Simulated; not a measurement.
# Tl2Br2, RPBE: a self-consistent calculation at fixed positions

Program: an electronic-structure code (development build), plane waves with its own PAW datasets. The cell is a known structure type with other elements put in, at an estimated volume. It was generated, and needn't be a real material.

## Input

Lengths are in Å, energies in eV and positions fractional. Keys for the starting density, mixing and convergence are left out.

```yaml
crystal:
  lattice:
    - [4.276879, 0.0, 0.0]
    - [2.138439, -6.029821, 0.0]
    - [0.0, 0.0, -4.901329]
  atoms:
    - { symbol: Tl, position: [0.392, 0.216, 0.75] }
    - { symbol: Tl, position: [0.608, 0.784, 0.25] }
    - { symbol: Br, position: [0.1333, 0.7334, 0.75] }
    - { symbol: Br, position: [0.8667, 0.2666, 0.25] }
kpoints:
  mp_grid: { grid: [5, 3, 4], shift: [0.0, 0.5, 0.0] }
magnetization:
  spin_polarized: false
scf:
  occupations: { method: fermi_dirac, width: 0.0207 }
  lower_state_search: "off"
hamiltonian:
  pseudopotentials: { kind: paw }
  xc: rpbe
basis:
  ecutwfc: 420
```

## Result

- Free energy: -28500.4672 eV per cell, -7125.1168 eV per atom (its zero depends on the PAW datasets)
- Energy extrapolated to zero smearing: -28500.4672 eV per cell
- Valence electrons: 40
- k-points at the start of the run: 24
- Spin: not polarised

Electrons near each atom are the smooth valence density's integral over a sphere (radii in Å: Tl 1.40, Br 1.40). The spheres may overlap, only waves up to 11 Å⁻¹ are summed, and the values aren't ionic charges.

| Atom | Electrons |
|---|---|
| Tl 1 | 11.16 |
| Tl 2 | 11.16 |
| Br 3 | 6.08 |
| Br 4 | 6.08 |

Long-wave Fourier components of the smooth valence density, as its integral over the cell times exp(-iG·r), in electrons:

| h k l | d, Å | Re | Im |
|---|---|---|---|
| 0 1 0 | 6.030 | 3.42 | 0.00 |
| 1 0 0 | 4.031 | -7.99 | 0.00 |
| 1 1 0 | 4.031 | -7.99 | 0.00 |
| 0 1 1 | 3.803 | 8.46 | 0.00 |
| 0 1 -1 | 3.803 | -8.46 | 0.00 |
| 1 0 1 | 3.113 | 13.6 | 0.00 |
| 1 0 -1 | 3.113 | -13.6 | 0.00 |
| 1 1 1 | 3.113 | -13.6 | 0.00 |
| 1 1 -1 | 3.113 | 13.6 | 0.00 |
| 0 2 0 | 3.015 | -18.3 | 0.00 |
| 1 2 0 | 2.929 | 1.59 | 0.00 |
| 1 -1 0 | 2.929 | 1.59 | 0.00 |
| 0 2 1 | 2.568 | 5.68 | 0.00 |
| 0 2 -1 | 2.568 | -5.68 | 0.00 |

This state isn't known to be the ground state.
